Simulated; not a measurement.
# BaMoAs2O8, a composed functional: a self-consistent calculation at fixed positions

Program: an electronic-structure code (development build), plane waves with its own PAW datasets. The cell is a slab in vacuum. It was generated, and needn't be a real material.

## Input

Lengths are in Å, energies in eV and positions fractional. Keys for the starting density, mixing and convergence are left out.

```yaml
crystal:
  lattice:
    - [5.097831, 0.0, 0.0]
    - [2.120323, 4.633144, 0.0]
    - [0.0, 0.0, 23.87986564]
  atoms:
    - { symbol: Ba, position: [0.08716, 0.062305, 0.59478232] }
    - { symbol: Mo, position: [0.011444, 0.054683, 0.43073043] }
    - { symbol: As, position: [0.681127, 0.620607, 0.49657919] }
    - { symbol: As, position: [0.37407, 0.389217, 0.3559484] }
    - { symbol: O, position: [0.376802, 0.751534, 0.49017053] }
    - { symbol: O, position: [0.23186, 0.73727, 0.37020055] }
    - { symbol: O, position: [0.69155, 0.239107, 0.36662015] }
    - { symbol: O, position: [0.770574, 0.312926, 0.49395041] }
    - { symbol: O, position: [0.851143, 0.773797, 0.44559285] }
    - { symbol: O, position: [0.265842, 0.219906, 0.40544155] }
    - { symbol: O, position: [0.737393, 0.733648, 0.5635133] }
    - { symbol: O, position: [0.424049, 0.36085, 0.6440516] }
kpoints:
  mp_grid: { grid: [4, 4, 1], shift: [0.5, 0.0, 0.0] }
magnetization:
  spin_polarized: false
scf:
  occupations: { method: fermi_dirac }
  lower_state_search: "off"
hamiltonian:
  pseudopotentials: { kind: paw }
  xc:
    exchange: { pbe: { weight: 1.0, kappa: 0.99, mu: 0.1738 } }
    correlation: pbesol
efield:
  axis: 3
  dipole_correction: true
  amplitude: -0.241
basis:
  ecutwfc: 420
```

## Result

- Free energy: -25046.6876 eV per cell, -2087.2240 eV per atom (its zero depends on the PAW datasets)
- Energy extrapolated to zero smearing: -25046.4979 eV per cell
- Valence electrons: 102
- k-points at the start of the run: 8
- Spin: not polarised

Electrons near each atom are the smooth valence density's integral over a sphere (radii in Å: Ba 1.40, Mo 1.40, As 1.40, O 0.95). The spheres may overlap, only waves up to 11 Å⁻¹ are summed, and the values aren't ionic charges.

| Atom | Electrons |
|---|---|
| Ba 1 | 7.26 |
| Mo 2 | 12.78 |
| As 3 | 18.77 |
| As 4 | 17.08 |
| O 5 | 6.24 |
| O 6 | 5.80 |
| O 7 | 6.03 |
| O 8 | 6.23 |
| O 9 | 5.70 |
| O 10 | 5.82 |
| O 11 | 5.65 |
| O 12 | 5.29 |

Long-wave Fourier components of the smooth valence density, as its integral over the cell times exp(-iG·r), in electrons:

| h k l | d, Å | Re | Im |
|---|---|---|---|
| 0 0 1 | 23.880 | -84.4 | -20.0 |
| 0 0 2 | 11.940 | 43.1 | 28.4 |
| 0 0 3 | 7.960 | -3.46 | -22.2 |
| 0 0 4 | 5.970 | -14.0 | 8.10 |
| 0 0 5 | 4.776 | 6.87 | 2.99 |
| 1 0 0 | 4.636 | -5.42 | 1.61 |
| 0 1 0 | 4.633 | -7.23 | -3.41 |
| 1 0 1 | 4.551 | -5.27 | -5.15 |
| 1 0 -1 | 4.551 | 8.81 | -8.33 |
| 0 1 1 | 4.548 | -1.66 | 0.47 |
| 0 1 -1 | 4.548 | 10.3 | -4.80 |
| 1 0 2 | 4.321 | 15.0 | 17.8 |
| 1 0 -2 | 4.321 | -4.29 | 18.4 |
| 0 1 2 | 4.319 | 9.67 | 12.7 |

This state isn't known to be the ground state.
